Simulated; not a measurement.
# BaMg2Tb2Ge2, PBE: a self-consistent calculation at fixed positions

Program: an electronic-structure code (development build), plane waves with its own PAW datasets. The cell is a known structure type with other elements put in, then strained and with its atoms displaced. It was generated, and needn't be a real material.

## Input

Lengths are in Å, energies in eV and positions fractional. Keys for the starting density, mixing and convergence are left out.

```yaml
crystal:
  lattice:
    - [4.772006, -0.011068, -0.002358]
    - [-2.395589, 4.136893, 0.013299]
    - [0.00193, -2.727768, 9.036883]
  atoms:
    - { symbol: Ba, position: [0.960153, 0.977263, 0.024863] }
    - { symbol: Mg, position: [0.85336, 0.721346, 0.605629] }
    - { symbol: Mg, position: [0.105625, 0.24269, 0.433641] }
    - { symbol: Tb, position: [0.446849, 0.853839, 0.291233] }
    - { symbol: Tb, position: [0.57562, 0.099956, 0.707979] }
    - { symbol: Ge, position: [0.726201, 0.476805, 0.278522] }
    - { symbol: Ge, position: [0.315917, 0.458188, 0.737185] }
kpoints:
  mp_grid: { grid: [5, 5, 2], shift: [0.0, 0.5, 0.0] }
magnetization:
  spin_polarized: false
scf:
  occupations: { method: fermi_dirac }
  lower_state_search: "off"
hamiltonian:
  pseudopotentials: { kind: paw }
  xc: pbe
basis:
  ecutwfc: 420
```

## Result

- Free energy: -38265.2987 eV per cell, -5466.4712 eV per atom (its zero depends on the PAW datasets)
- Energy extrapolated to zero smearing: -38264.4857 eV per cell
- Valence electrons: 96
- k-points at the start of the run: 26
- Spin: not polarised

Electrons near each atom are the smooth valence density's integral over a sphere (radii in Å: Ba 1.40, Mg 1.40, Tb 1.40, Ge 1.40). The spheres may overlap, only waves up to 11 Å⁻¹ are summed, and the values aren't ionic charges.

| Atom | Electrons |
|---|---|
| Ba 1 | 7.41 |
| Mg 2 | 9.10 |
| Mg 3 | 9.02 |
| Tb 4 | 17.11 |
| Tb 5 | 17.14 |
| Ge 6 | 13.09 |
| Ge 7 | 13.15 |

Long-wave Fourier components of the smooth valence density, as its integral over the cell times exp(-iG·r), in electrons:

| h k l | d, Å | Re | Im |
|---|---|---|---|
| 0 0 1 | 9.045 | -20.3 | 0.80 |
| 0 0 2 | 4.522 | -35.2 | -1.62 |
| 1 -1 0 | 4.096 | -2.65 | 3.90 |
| 0 1 -1 | 4.081 | -8.49 | 0.72 |
| 1 0 0 | 4.079 | -15.9 | 5.45 |
| 0 1 0 | 3.959 | 1.95 | -1.05 |
| 1 -1 1 | 3.956 | -1.91 | 4.78 |
| 1 0 -1 | 3.943 | -2.25 | 1.50 |
| 1 -1 -1 | 3.540 | 5.40 | -5.71 |
| 1 0 1 | 3.527 | 6.74 | -3.29 |
| 0 1 -2 | 3.519 | 3.90 | 2.29 |
| 0 1 1 | 3.296 | 12.9 | 2.38 |
| 1 -1 2 | 3.286 | 12.6 | -2.13 |
| 1 0 -2 | 3.280 | 24.6 | -0.97 |

This state isn't known to be the ground state.
